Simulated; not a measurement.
# Sr4Zn2N4, r2SCAN: a self-consistent calculation at fixed positions

Program: an electronic-structure code (development build), plane waves with its own PAW datasets. The cell is strained, with displaced atoms. It was generated, and needn't be a real material.

## Input

Lengths are in Å, energies in eV and positions fractional. Keys for the starting density, mixing and convergence are left out.

```yaml
crystal:
  lattice:
    - [-0.033754, 7.761425, 0.012341]
    - [3.957184, -0.016877, -0.011727]
    - [1.98982, 1.92157, -6.5414]
  atoms:
    - { symbol: Sr, position: [0.161014, 0.347015, 0.321796] }
    - { symbol: Sr, position: [0.673473, 0.363485, 0.305199] }
    - { symbol: Sr, position: [0.334813, 0.659651, 0.685352] }
    - { symbol: Sr, position: [0.829183, 0.638442, 0.699116] }
    - { symbol: Zn, position: [0.993765, 0.00625, 0.004384] }
    - { symbol: Zn, position: [0.497369, 0.01659, 0.966348] }
    - { symbol: "N", position: [0.080499, 0.130876, 0.680721] }
    - { symbol: "N", position: [0.57786, 0.141715, 0.703282] }
    - { symbol: "N", position: [0.432872, 0.891577, 0.297384] }
    - { symbol: "N", position: [0.926893, 0.860953, 0.286901] }
kpoints:
  mp_grid: { grid: [3, 5, 3], shift: [0.5, 0.0, 0.0] }
magnetization:
  spin_polarized: false
scf:
  occupations: { method: fermi_dirac }
  lower_state_search: "off"
hamiltonian:
  pseudopotentials: { kind: paw }
  xc: r2scan
basis:
  ecutwfc: 500
```

## Result

- Free energy: -22416.7885 eV per cell, -2241.6789 eV per atom (its zero depends on the PAW datasets)
- Energy extrapolated to zero smearing: -22416.7862 eV per cell
- Valence electrons: 84
- k-points at the start of the run: 23
- Spin: not polarised

Electrons near each atom are the smooth valence density's integral over a sphere (radii in Å: Sr 1.40, Zn 1.40, N 1.02). The spheres may overlap, only waves up to 11 Å⁻¹ are summed, and the values aren't ionic charges.

| Atom | Electrons |
|---|---|
| Sr 1 | 8.12 |
| Sr 2 | 8.07 |
| Sr 3 | 8.09 |
| Sr 4 | 8.05 |
| Zn 5 | 11.59 |
| Zn 6 | 11.85 |
| N 7 | 4.67 |
| N 8 | 4.86 |
| N 9 | 4.62 |
| N 10 | 4.74 |

Long-wave Fourier components of the smooth valence density, as the integral over the cell of the density times exp(-iG·r), in electrons:

| h k l | d, Å | Re | Im |
|---|---|---|---|
| 1 0 0 | 7.447 | 0.17 | 0.77 |
| 0 0 1 | 6.538 | 3.38 | 1.83 |
| 1 0 1 | 5.788 | 0.19 | -1.46 |
| 1 0 -1 | 4.344 | -0.54 | 4.39 |
| 0 1 1 | 3.794 | 14.6 | 0.90 |
| 0 1 0 | 3.781 | 16.0 | -1.68 |
| 2 0 0 | 3.723 | 16.6 | 0.41 |
| 2 0 1 | 3.717 | 13.9 | 2.90 |
| 1 -1 0 | 3.502 | -0.40 | -1.51 |
| 1 1 1 | 3.484 | 0.36 | 0.68 |
| 1 0 2 | 3.362 | 0.97 | -5.95 |
| 1 -1 -1 | 3.286 | -0.03 | 1.35 |
| 0 0 2 | 3.269 | -10.7 | 2.40 |
| 1 1 0 | 3.254 | -0.60 | -0.61 |

This state isn't known to be the ground state.
